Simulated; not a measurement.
# Ti19Rh4Sb8, a composed functional: a self-consistent calculation at fixed positions

Program: an electronic-structure code (development build), plane waves with its own PAW datasets. The cell is a crystal's, with a point defect. It was generated, and needn't be a real material.

## Input

Lengths are in Å, energies in eV and positions fractional. Keys for the starting density, mixing and convergence are left out.

```yaml
crystal:
  lattice:
    - [-0.003789, 0.142787, 11.015518]
    - [5.37068, -5.308899, 2.681571]
    - [5.410525, 5.420137, 2.82245]
  atoms:
    - { symbol: Ti, position: [0.451032, 0.876756, 0.297414] }
    - { symbol: Ti, position: [0.973609, 0.846154, 0.27782] }
    - { symbol: Ti, position: [0.117635, 0.734314, 0.857301] }
    - { symbol: Ti, position: [0.614621, 0.726912, 0.847547] }
    - { symbol: Ti, position: [0.53126, 0.13649, 0.725003] }
    - { symbol: Ti, position: [0.391173, 0.298022, 0.136155] }
    - { symbol: Ti, position: [0.892497, 0.265633, 0.145946] }
    - { symbol: Ti, position: [0.201857, 0.288653, 0.854412] }
    - { symbol: Ti, position: [0.724399, 0.264859, 0.853843] }
    - { symbol: Ti, position: [0.370552, 0.864915, 0.697533] }
    - { symbol: Ti, position: [0.849161, 0.848031, 0.71239] }
    - { symbol: Ti, position: [0.288902, 0.71317, 0.141582] }
    - { symbol: Ti, position: [0.786956, 0.718968, 0.139842] }
    - { symbol: Ti, position: [0.138271, 0.137602, 0.281526] }
    - { symbol: Ti, position: [0.642426, 0.141098, 0.284139] }
    - { symbol: Ti, position: [0.116439, 0.493729, 0.514562] }
    - { symbol: Ti, position: [0.638635, 0.52082, 0.48824] }
    - { symbol: Ti, position: [0.379694, 0.488244, 0.490196] }
    - { symbol: Ti, position: [0.881686, 0.504401, 0.508669] }
    - { symbol: Rh, position: [0.116827, 0.99323, 0.02155] }
    - { symbol: Rh, position: [0.63706, 0.01233, 0.996869] }
    - { symbol: Rh, position: [0.373522, 0.984193, 0.999332] }
    - { symbol: Rh, position: [0.888479, 0.997463, 0.017107] }
    - { symbol: Sb, position: [0.429715, 0.493023, 0.839563] }
    - { symbol: Sb, position: [0.932806, 0.51593, 0.827117] }
    - { symbol: Sb, position: [0.324095, 0.183808, 0.522182] }
    - { symbol: Sb, position: [0.832889, 0.187556, 0.501041] }
    - { symbol: Sb, position: [0.087617, 0.485764, 0.176423] }
    - { symbol: Sb, position: [0.569789, 0.506228, 0.16891] }
    - { symbol: Sb, position: [0.159568, 0.830381, 0.497677] }
    - { symbol: Sb, position: [0.670998, 0.837568, 0.503894] }
kpoints:
  mp_grid: { grid: [2, 3, 3], shift: [0.5, 0.0, 0.5] }
magnetization:
  spin_polarized: false
scf:
  occupations: { method: methfessel_paxton, width: 0.0136 }
  lower_state_search: "off"
hamiltonian:
  pseudopotentials: { kind: paw }
  xc: { exchange: { slater: 0.86, rpw86: 0.14 }, correlation: pbe }
basis:
  ecutwfc: 420
```

## Result

- Free energy: -121922.6536 eV per cell, -3932.9888 eV per atom (its zero depends on the PAW datasets)
- Energy extrapolated to zero smearing: -121922.6537 eV per cell
- Valence electrons: 416
- k-points at the start of the run: 9
- Spin: not polarised

Electrons near each atom are the smooth valence density's integral over a sphere (radii in Å: Ti 1.40, Rh 1.40, Sb 1.40). The spheres may overlap, only waves up to 11 Å⁻¹ are summed, and the values aren't ionic charges.

| Atom | Electrons |
|---|---|
| Ti 1 | 10.61 |
| Ti 2 | 10.78 |
| Ti 3 | 10.69 |
| Ti 4 | 10.71 |
| Ti 5 | 10.69 |
| Ti 6 | 10.67 |
| Ti 7 | 10.78 |
| Ti 8 | 10.66 |
| Ti 9 | 10.70 |
| Ti 10 | 10.67 |
| Ti 11 | 10.73 |
| Ti 12 | 10.75 |
| Ti 13 | 10.64 |
| Ti 14 | 10.72 |
| Ti 15 | 10.68 |
| Ti 16 | 10.94 |
| Ti 17 | 10.79 |
| Ti 18 | 10.78 |
| Ti 19 | 10.91 |
| Rh 20 | 16.37 |
| Rh 21 | 16.26 |
| Rh 22 | 16.21 |
| Rh 23 | 16.33 |
| Sb 24 | 13.21 |
| Sb 25 | 13.29 |
| Sb 26 | 13.32 |
| Sb 27 | 13.26 |
| Sb 28 | 13.25 |
| Sb 29 | 13.21 |
| Sb 30 | 13.20 |
| Sb 31 | 13.32 |

Long-wave Fourier components of the smooth valence density, as its integral over the cell times exp(-iG·r), in electrons:

| h k l | d, Å | Re | Im |
|---|---|---|---|
| 1 0 0 | 9.811 | -5.67 | 1.77 |
| 0 0 1 | 7.633 | 27.8 | -11.5 |
| 0 1 0 | 7.576 | 22.8 | 9.28 |
| 1 0 1 | 7.335 | -2.47 | -14.4 |
| 1 1 0 | 7.143 | -5.06 | 11.6 |
| 1 1 1 | 6.017 | 2.13 | -12.6 |
| 0 1 1 | 5.391 | 25.7 | -8.37 |
| 0 1 -1 | 5.363 | 40.7 | 5.41 |
| 1 -1 0 | 5.269 | -5.45 | -3.15 |
| 1 0 -1 | 5.233 | 6.91 | 10.2 |
| 2 0 1 | 4.951 | 2.75 | -10.1 |
| 2 0 0 | 4.906 | -3.32 | 2.46 |
| 2 1 1 | 4.902 | -16.2 | -6.81 |
| 2 1 0 | 4.847 | -5.03 | 6.71 |

This state isn't known to be the ground state.
